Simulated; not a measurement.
# Fe8Ba4P8Ni, a composed functional: a self-consistent calculation at fixed positions

Program: an electronic-structure code (development build), plane waves with its own PAW datasets. The cell is a crystal's, with a point defect. It was generated, and needn't be a real material. It carries a charge of +1 e.

## Input

Lengths are in Å, energies in eV and positions fractional. Keys for the starting density, mixing and convergence are left out.

```yaml
crystal:
  lattice:
    - [2.037307, 1.863091, 6.112207]
    - [7.662149, -0.015755, 0.155191]
    - [3.81532, 7.720208, -0.002638]
  atoms:
    - { symbol: Fe, position: [0.521816, 0.04407, 0.625058] }
    - { symbol: Fe, position: [0.488616, 0.566129, 0.612294] }
    - { symbol: Fe, position: [0.496539, 0.296139, 0.140736] }
    - { symbol: Fe, position: [0.500797, 0.80525, 0.127575] }
    - { symbol: Fe, position: [0.513144, 0.196714, 0.888012] }
    - { symbol: Fe, position: [0.477741, 0.713955, 0.889882] }
    - { symbol: Fe, position: [0.513791, 0.45533, 0.379329] }
    - { symbol: Fe, position: [0.514705, 0.922884, 0.385367] }
    - { symbol: Ba, position: [0.996755, 0.00568, 0.998211] }
    - { symbol: Ba, position: [0.978706, 0.493723, 0.033604] }
    - { symbol: Ba, position: [0.994775, 0.24095, 0.511093] }
    - { symbol: Ba, position: [0.00916, 0.778869, 0.487249] }
    - { symbol: P, position: [0.681285, 0.14382, 0.326719] }
    - { symbol: P, position: [0.672691, 0.660997, 0.340773] }
    - { symbol: P, position: [0.704132, 0.414366, 0.814194] }
    - { symbol: P, position: [0.687414, 0.900349, 0.822055] }
    - { symbol: P, position: [0.304905, 0.085475, 0.164114] }
    - { symbol: P, position: [0.302755, 0.596957, 0.155961] }
    - { symbol: P, position: [0.293656, 0.325592, 0.67205] }
    - { symbol: P, position: [0.326192, 0.831586, 0.663311] }
    - { symbol: Ni, position: [0.995195, 0.401788, 0.752548] }
kpoints:
  mp_grid: { grid: [3, 3, 3], shift: [0.5, 0.5, 0.0] }
magnetization:
  spin_polarized: false
scf:
  occupations: { method: fermi_dirac, width: 0.0451 }
  lower_state_search: "off"
hamiltonian:
  pseudopotentials: { kind: paw }
  xc:
    exchange: { pbe: { weight: 1.0, kappa: 0.969, mu: 0.205 } }
    correlation: lda
total_charge: 1
basis:
  ecutwfc: 420
```

## Result

- Free energy: -72085.9017 eV per cell, -3432.6620 eV per atom (its zero depends on the PAW datasets)
- Energy extrapolated to zero smearing: -72085.8546 eV per cell
- Valence electrons: 225
- k-points at the start of the run: 14
- Spin: not polarised

Electrons near each atom are the smooth valence density's integral over a sphere (radii in Å: Fe 1.40, Ba 1.40, P 1.39, Ni 1.38). The spheres may overlap, only waves up to 11 Å⁻¹ are summed, and the values aren't ionic charges.

| Atom | Electrons |
|---|---|
| Fe 1 | 16.36 |
| Fe 2 | 16.39 |
| Fe 3 | 16.17 |
| Fe 4 | 16.26 |
| Fe 5 | 16.11 |
| Fe 6 | 16.48 |
| Fe 7 | 16.20 |
| Fe 8 | 16.58 |
| Ba 9 | 7.47 |
| Ba 10 | 7.47 |
| Ba 11 | 7.45 |
| Ba 12 | 7.47 |
| P 13 | 5.25 |
| P 14 | 5.67 |
| P 15 | 5.96 |
| P 16 | 5.25 |
| P 17 | 5.00 |
| P 18 | 5.08 |
| P 19 | 5.71 |
| P 20 | 5.21 |
| Ni 21 | 19.05 |

Long-wave Fourier components of the smooth valence density, as the integral over the cell of the density times exp(-iG·r), in electrons:

| h k l | d, Å | Re | Im |
|---|---|---|---|
| 0 0 1 | 7.410 | -1.51 | 13.0 |
| 0 1 0 | 6.761 | -9.55 | -4.82 |
| 0 1 1 | 6.252 | 11.2 | -13.2 |
| 1 0 0 | 6.089 | -82.1 | 3.72 |
| 1 1 1 | 5.678 | 6.73 | -12.0 |
| 1 0 1 | 5.539 | 2.35 | 15.5 |
| 1 1 0 | 5.005 | -10.2 | -13.2 |
| 0 1 -1 | 4.279 | -8.63 | 6.24 |
| 1 0 -1 | 4.160 | 1.30 | -20.2 |
| 1 -1 0 | 4.160 | -17.2 | 17.2 |
| 1 1 2 | 4.133 | 17.2 | 9.66 |
| 0 1 2 | 3.901 | 10.6 | 13.4 |
| 0 0 2 | 3.705 | -1.44 | -2.12 |
| 1 2 1 | 3.696 | 9.57 | 0.47 |

This state isn't known to be the ground state. Spin polarisation was switched off, and a magnetic state may lie much lower.
